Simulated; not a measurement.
# AgLi2Pb, HSE06 with spin-orbit coupling: a self-consistent calculation at fixed positions

Program: an electronic-structure code (development build), plane waves with its own PAW datasets. The cell matches entry 1509444 of the Crystallography Open Database, at 1.031 times its volume per atom.

## Input

Lengths are in Å, energies in eV and positions fractional. Keys for the starting density, mixing and convergence are left out.

```yaml
crystal:
  lattice:
    - [0.0, 3.372717, 3.372717]
    - [3.372717, 0.0, 3.372717]
    - [3.372717, 3.372717, 0.0]
  atoms:
    - { symbol: Ag, position: [0.75, 0.75, 0.75] }
    - { symbol: Li, position: [0.25, 0.25, 0.25] }
    - { symbol: Pb, position: [0.0, 0.0, 0.0] }
    - { symbol: Li, position: [0.5, 0.5, 0.5] }
kpoints:
  mp_grid: { grid: [3, 3, 3], shift: [0, 0, 0] }
magnetization:
  noncollinear: true
  spin_orbit: true
scf:
  occupations: { method: fermi_dirac }
hamiltonian:
  pseudopotentials: { kind: paw_fr }
  xc: hse06
basis:
  ecutwfc: 420
```

## Result

The hybrid ran on the mesh above. Its free energy and density were then corrected to a 5×5×5 mesh, by adding the change that a PBE run showed between the two meshes.

- Free energy: -19924.4545 eV per cell, -4981.1136 eV per atom (its zero depends on the PAW datasets)
- Valence electrons: 39
- k-points at the start of the run: 4
- Spin: spinor wavefunctions, with every site's spin moment under 0.01 μB

Electrons near each atom are the smooth valence density's integral over a sphere (radii in Å: Ag 1.40, Li 1.40, Pb 1.40). The spheres may overlap, only waves up to 11 Å⁻¹ are summed, and the values aren't ionic charges.

| Atom | Electrons |
|---|---|
| Ag 1 | 18.07 |
| Li 2 | 2.63 |
| Pb 3 | 12.14 |
| Li 4 | 2.56 |

Long-wave Fourier components of the smooth valence density, as the integral over the cell of the density times exp(-iG·r), in electrons:

| h k l | d, Å | Re | Im |
|---|---|---|---|
| 0 0 1 | 3.894 | 7.35 | 12.7 |
| 0 1 0 | 3.894 | 7.35 | 12.7 |
| 1 0 0 | 3.894 | 7.35 | 12.7 |
| 1 1 1 | 3.894 | 7.35 | -12.7 |
| 0 1 1 | 3.373 | -5.26 | 0.00 |
| 1 0 1 | 3.373 | -5.26 | 0.00 |
| 1 1 0 | 3.373 | -5.26 | 0.00 |
| 0 1 -1 | 2.385 | 19.1 | 0.00 |
| 1 0 -1 | 2.385 | 19.1 | 0.00 |
| 1 1 2 | 2.385 | 19.1 | 0.00 |
| 1 2 1 | 2.385 | 19.1 | 0.00 |
| 1 -1 0 | 2.385 | 19.1 | 0.00 |
| 2 1 1 | 2.385 | 19.1 | 0.00 |
| 0 1 2 | 2.034 | 2.86 | -7.05 |

This state isn't known to be the ground state.
